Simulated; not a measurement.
# Cd6B2P4, r2SCAN: a self-consistent calculation at fixed positions

Program: an electronic-structure code (development build), plane waves with its own PAW datasets. The cell is a known structure type with other elements put in, at an estimated volume. It was generated, and needn't be a real material.

## Input

Lengths are in Å, energies in eV and positions fractional. Keys for the starting density, mixing and convergence are left out.

```yaml
crystal:
  lattice:
    - [4.15962, 4.091607, 0.0]
    - [4.15962, -4.091607, 0.0]
    - [2.821041, 0.0, -7.84863]
  atoms:
    - { symbol: Cd, position: [0.34005, 0.65995, 0.75] }
    - { symbol: Cd, position: [0.65995, 0.34005, 0.25] }
    - { symbol: Cd, position: [0.15518, 0.25536, 0.51929] }
    - { symbol: Cd, position: [0.74464, 0.84482, 0.98071] }
    - { symbol: Cd, position: [0.84482, 0.74464, 0.48071] }
    - { symbol: Cd, position: [0.25536, 0.15518, 0.01929] }
    - { symbol: B, position: [0.71279, 0.28721, 0.75] }
    - { symbol: B, position: [0.28721, 0.71279, 0.25] }
    - { symbol: P, position: [0.59779, 0.16659, 0.64824] }
    - { symbol: P, position: [0.83341, 0.40221, 0.85176] }
    - { symbol: P, position: [0.40221, 0.83341, 0.35176] }
    - { symbol: P, position: [0.16659, 0.59779, 0.14824] }
kpoints:
  mp_grid: { grid: [3, 3, 3], shift: [0.5, 0.5, 0.0] }
magnetization:
  spin_polarized: false
scf:
  occupations: { method: fermi_dirac }
  lower_state_search: "off"
hamiltonian:
  pseudopotentials: { kind: paw }
  xc: r2scan
basis:
  ecutwfc: 500
```

## Result

- Free energy: -52946.6728 eV per cell, -4412.2227 eV per atom (its zero depends on the PAW datasets)
- Energy extrapolated to zero smearing: -52946.5836 eV per cell
- Valence electrons: 146
- k-points at the start of the run: 10
- Spin: not polarised

Electrons near each atom are the smooth valence density's integral over a sphere (radii in Å: Cd 1.40, B 1.15, P 1.39). The spheres may overlap, only waves up to 11 Å⁻¹ are summed, and the values aren't ionic charges.

| Atom | Electrons |
|---|---|
| Cd 1 | 18.53 |
| Cd 2 | 18.53 |
| Cd 3 | 18.54 |
| Cd 4 | 18.54 |
| Cd 5 | 18.54 |
| Cd 6 | 18.54 |
| B 7 | 4.08 |
| B 8 | 4.08 |
| P 9 | 5.01 |
| P 10 | 5.01 |
| P 11 | 5.01 |
| P 12 | 5.01 |

Long-wave Fourier components of the smooth valence density, as its integral over the cell times exp(-iG·r), in electrons:

| h k l | d, Å | Re | Im |
|---|---|---|---|
| 0 1 0 | 5.657 | -3.84 | 0.00 |
| 1 0 0 | 5.657 | -3.84 | 0.00 |
| 0 1 1 | 5.236 | -0.74 | 0.00 |
| 1 0 1 | 5.236 | 0.74 | 0.00 |
| 0 1 -1 | 4.135 | 29.4 | 0.00 |
| 1 0 -1 | 4.135 | -29.4 | 0.00 |
| 1 -1 0 | 4.092 | 23.4 | 0.00 |
| 0 0 2 | 3.924 | 22.2 | 0.00 |
| 1 1 0 | 3.914 | -16.6 | 0.00 |
| 0 1 2 | 3.672 | 18.4 | 0.00 |
| 1 0 2 | 3.672 | 18.4 | 0.00 |
| 1 -1 1 | 3.628 | -26.4 | 0.00 |
| 1 -1 -1 | 3.628 | 26.4 | 0.00 |
| 1 1 2 | 3.407 | -79.1 | 0.00 |

This state isn't known to be the ground state.
